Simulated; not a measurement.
# O8Sr4Yb2, PBE: a self-consistent calculation at fixed positions

Program: an electronic-structure code (development build), plane waves with its own PAW datasets. The cell is a known structure type with other elements put in, then strained and with its atoms displaced. It was generated, and needn't be a real material.

## Input

Lengths are in Å, energies in eV and positions fractional. Keys for the starting density, mixing and convergence are left out.

```yaml
crystal:
  lattice:
    - [5.723218, -0.015197, 0.00076]
    - [-0.025513, 10.580408, 0.013161]
    - [0.000445, 0.004595, 3.541402]
  atoms:
    - { symbol: O, position: [0.357892, 0.305522, 0.005745] }
    - { symbol: O, position: [0.648144, 0.695808, 0.935] }
    - { symbol: O, position: [0.857373, 0.228786, 0.039806] }
    - { symbol: O, position: [0.089499, 0.787322, 0.018326] }
    - { symbol: Sr, position: [0.093343, 0.338915, 0.513264] }
    - { symbol: Sr, position: [0.960502, 0.687688, 0.506743] }
    - { symbol: Sr, position: [0.570985, 0.179566, 0.450111] }
    - { symbol: Sr, position: [0.430167, 0.816362, 0.514331] }
    - { symbol: Yb, position: [0.013439, 0.977379, 0.013971] }
    - { symbol: Yb, position: [0.532841, 0.486978, 0.995554] }
    - { symbol: O, position: [0.220293, 0.060898, 0.558833] }
    - { symbol: O, position: [0.751386, 0.962746, 0.4808] }
    - { symbol: O, position: [0.721944, 0.450989, 0.515938] }
    - { symbol: O, position: [0.279568, 0.548808, 0.437481] }
kpoints:
  mp_grid: { grid: [3, 2, 5], shift: [0.5, 0.0, 0.5] }
magnetization:
  spin_polarized: false
scf:
  occupations: { method: fermi_dirac, width: 0.0451 }
  lower_state_search: "off"
hamiltonian:
  pseudopotentials: { kind: paw }
  xc: pbe
basis:
  ecutwfc: 420
```

## Result

- Free energy: -46319.2249 eV per cell, -3308.5161 eV per atom (its zero depends on the PAW datasets)
- Energy extrapolated to zero smearing: -46319.1390 eV per cell
- Valence electrons: 136
- k-points at the start of the run: 16
- Spin: not polarised

Electrons near each atom are the smooth valence density's integral over a sphere (radii in Å: O 0.95, Sr 1.40, Yb 1.40). The spheres may overlap, only waves up to 11 Å⁻¹ are summed, and the values aren't ionic charges.

| Atom | Electrons |
|---|---|
| O 1 | 5.68 |
| O 2 | 5.62 |
| O 3 | 5.55 |
| O 4 | 5.78 |
| Sr 5 | 8.28 |
| Sr 6 | 8.44 |
| Sr 7 | 8.26 |
| Sr 8 | 8.19 |
| Yb 9 | 22.21 |
| Yb 10 | 22.32 |
| O 11 | 5.59 |
| O 12 | 5.61 |
| O 13 | 5.68 |
| O 14 | 5.59 |

Long-wave Fourier components of the smooth valence density, as its integral over the cell times exp(-iG·r), in electrons:

| h k l | d, Å | Re | Im |
|---|---|---|---|
| 0 1 0 | 10.580 | -2.77 | 1.21 |
| 1 0 0 | 5.723 | 0.86 | 1.87 |
| 0 2 0 | 5.290 | 20.8 | 10.0 |
| 1 -1 0 | 5.045 | 35.4 | -10.8 |
| 1 1 0 | 5.023 | 35.4 | 2.66 |
| 1 -2 0 | 3.895 | -6.04 | -1.12 |
| 1 2 0 | 3.875 | 1.24 | 5.34 |
| 0 0 1 | 3.541 | 13.6 | -1.80 |
| 0 3 0 | 3.527 | 2.31 | -0.80 |
| 0 1 1 | 3.361 | -3.66 | -0.54 |
| 0 1 -1 | 3.356 | 1.56 | 2.09 |
| 1 0 1 | 3.012 | 1.80 | 1.49 |
| 1 0 -1 | 3.011 | 2.28 | 5.58 |
| 1 -3 0 | 3.009 | 40.6 | -11.9 |

This state isn't known to be the ground state.
